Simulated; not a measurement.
# Be2S2O4Cl6, PBE: a self-consistent calculation at fixed positions

Program: an electronic-structure code (development build), plane waves with its own PAW datasets. The cell is a known structure type with other elements put in, then strained and with its atoms displaced. It was generated, and needn't be a real material.

## Input

Lengths are in Å, energies in eV and positions fractional. Keys for the starting density, mixing and convergence are left out.

```yaml
crystal:
  lattice:
    - [6.269819, 0.144528, 0.036378]
    - [-2.293636, 6.628659, 0.084816]
    - [-2.253713, -1.283402, 7.382104]
  atoms:
    - { symbol: Be, position: [0.315413, 0.830427, 0.163667] }
    - { symbol: Be, position: [0.704758, 0.210802, 0.84616] }
    - { symbol: S, position: [0.365563, 0.744486, 0.784125] }
    - { symbol: S, position: [0.623052, 0.237614, 0.237336] }
    - { symbol: O, position: [0.380689, 0.787716, 0.956705] }
    - { symbol: O, position: [0.613139, 0.234027, 0.033943] }
    - { symbol: O, position: [0.587992, 0.952144, 0.780053] }
    - { symbol: O, position: [0.431913, 0.057442, 0.219712] }
    - { symbol: Cl, position: [0.475318, 0.677292, 0.359893] }
    - { symbol: Cl, position: [0.528339, 0.324543, 0.639431] }
    - { symbol: Cl, position: [0.930695, 0.720048, 0.094987] }
    - { symbol: Cl, position: [0.069926, 0.285812, 0.910154] }
    - { symbol: Cl, position: [0.086299, 0.799135, 0.632429] }
    - { symbol: Cl, position: [0.910312, 0.183185, 0.361718] }
kpoints:
  mp_grid: { grid: [3, 3, 3], shift: [0.0, 0.0, 0.0] }
magnetization:
  spin_polarized: false
scf:
  occupations: { method: fermi_dirac }
  lower_state_search: "off"
hamiltonian:
  pseudopotentials: { kind: paw }
  xc: pbe
basis:
  ecutwfc: 420
```

## Result

- Free energy: -10737.2160 eV per cell, -766.9440 eV per atom (its zero depends on the PAW datasets)
- Energy extrapolated to zero smearing: -10736.9987 eV per cell
- Valence electrons: 82
- k-points at the start of the run: 14
- Spin: not polarised

Electrons near each atom are the smooth valence density's integral over a sphere (radii in Å: Be 1.31, S 1.32, O 0.95, Cl 1.28). The spheres may overlap, only waves up to 11 Å⁻¹ are summed, and the values aren't ionic charges.

| Atom | Electrons |
|---|---|
| Be 1 | 3.10 |
| Be 2 | 2.72 |
| S 3 | 7.77 |
| S 4 | 7.72 |
| O 5 | 6.15 |
| O 6 | 5.81 |
| O 7 | 5.67 |
| O 8 | 6.11 |
| Cl 9 | 6.12 |
| Cl 10 | 6.14 |
| Cl 11 | 6.09 |
| Cl 12 | 6.12 |
| Cl 13 | 6.31 |
| Cl 14 | 6.33 |

Long-wave Fourier components of the smooth valence density, as its integral over the cell times exp(-iG·r), in electrons:

| h k l | d, Å | Re | Im |
|---|---|---|---|
| 0 0 1 | 7.412 | 10.7 | -0.10 |
| 0 1 0 | 6.605 | 10.1 | -0.28 |
| 1 0 0 | 5.665 | -16.2 | 0.58 |
| 1 0 -1 | 5.402 | -8.00 | -0.78 |
| 0 1 -1 | 5.345 | 9.45 | 0.68 |
| 1 -1 0 | 5.252 | -20.7 | -0.40 |
| 1 -1 -1 | 4.689 | -5.19 | 0.22 |
| 0 1 1 | 4.601 | -3.45 | -1.04 |
| 1 -1 1 | 3.971 | -13.7 | -0.62 |
| 1 0 1 | 3.939 | 3.16 | -0.11 |
| 1 1 -1 | 3.810 | -6.40 | -1.02 |
| 1 1 0 | 3.729 | 7.95 | 1.38 |
| 0 0 2 | 3.706 | -6.44 | 1.17 |
| 1 0 -2 | 3.681 | 7.98 | 0.16 |

This state isn't known to be the ground state.
